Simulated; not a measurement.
# Cd4Y2, PBE: a self-consistent calculation at fixed positions

Program: an electronic-structure code (development build), plane waves with its own PAW datasets. The cell is a crystal's, with a point defect. It was generated, and needn't be a real material.

## Input

Lengths are in Å, energies in eV and positions fractional. Keys for the starting density, mixing and convergence are left out.

```yaml
crystal:
  lattice:
    - [4.963565, 0.018466, -0.033567]
    - [-2.489862, 4.185914, 3.445312]
    - [2.441718, -4.195831, 3.423721]
  atoms:
    - { symbol: Cd, position: [0.326526, 0.097642, 0.388526] }
    - { symbol: Cd, position: [0.314824, 0.59577, 0.916398] }
    - { symbol: Cd, position: [0.640138, 0.453472, 0.117493] }
    - { symbol: "Y", position: [0.698832, 0.886653, 0.560176] }
    - { symbol: Cd, position: [0.059191, 0.004314, 0.949627] }
    - { symbol: "Y", position: [0.96795, 0.506967, 0.507685] }
kpoints:
  mp_grid: { grid: [4, 4, 4], shift: [0.5, 0.5, 0.5] }
magnetization:
  spin_polarized: false
scf:
  occupations: { method: fermi_dirac }
  lower_state_search: "off"
hamiltonian:
  pseudopotentials: { kind: paw }
  xc: pbe
basis:
  ecutwfc: 420
```

## Result

- Free energy: -40714.8813 eV per cell, -6785.8136 eV per atom (its zero depends on the PAW datasets)
- Energy extrapolated to zero smearing: -40714.8117 eV per cell
- Valence electrons: 102
- k-points at the start of the run: 32
- Spin: not polarised

Electrons near each atom are the smooth valence density's integral over a sphere (radii in Å: Cd 1.40, Y 1.40). The spheres may overlap, only waves up to 11 Å⁻¹ are summed, and the values aren't ionic charges.

| Atom | Electrons |
|---|---|
| Cd 1 | 18.90 |
| Cd 2 | 18.86 |
| Cd 3 | 18.88 |
| Y 4 | 9.07 |
| Cd 5 | 18.72 |
| Y 6 | 8.93 |

Long-wave Fourier components of the smooth valence density, as the integral over the cell of the density times exp(-iG·r), in electrons:

| h k l | d, Å | Re | Im |
|---|---|---|---|
| 0 0 1 | 5.324 | 15.0 | -5.29 |
| 0 1 0 | 5.310 | -1.40 | 0.19 |
| 1 0 0 | 4.287 | -4.30 | -14.3 |
| 1 -1 1 | 4.259 | -9.84 | 3.59 |
| 0 1 -1 | 4.200 | -0.23 | 4.55 |
| 1 -1 0 | 4.049 | 16.1 | -15.4 |
| 1 0 1 | 3.997 | 7.72 | 6.65 |
| 0 1 1 | 3.434 | -28.1 | 7.77 |
| 1 0 -1 | 2.926 | -2.97 | -14.4 |
| 1 -2 1 | 2.904 | 10.9 | 7.38 |
| 1 1 0 | 2.902 | 13.3 | -9.71 |
| 1 -1 2 | 2.889 | 1.35 | 2.57 |
| 1 -1 -1 | 2.698 | 36.1 | 6.09 |
| 1 -2 0 | 2.687 | 36.1 | -5.98 |

This state isn't known to be the ground state.
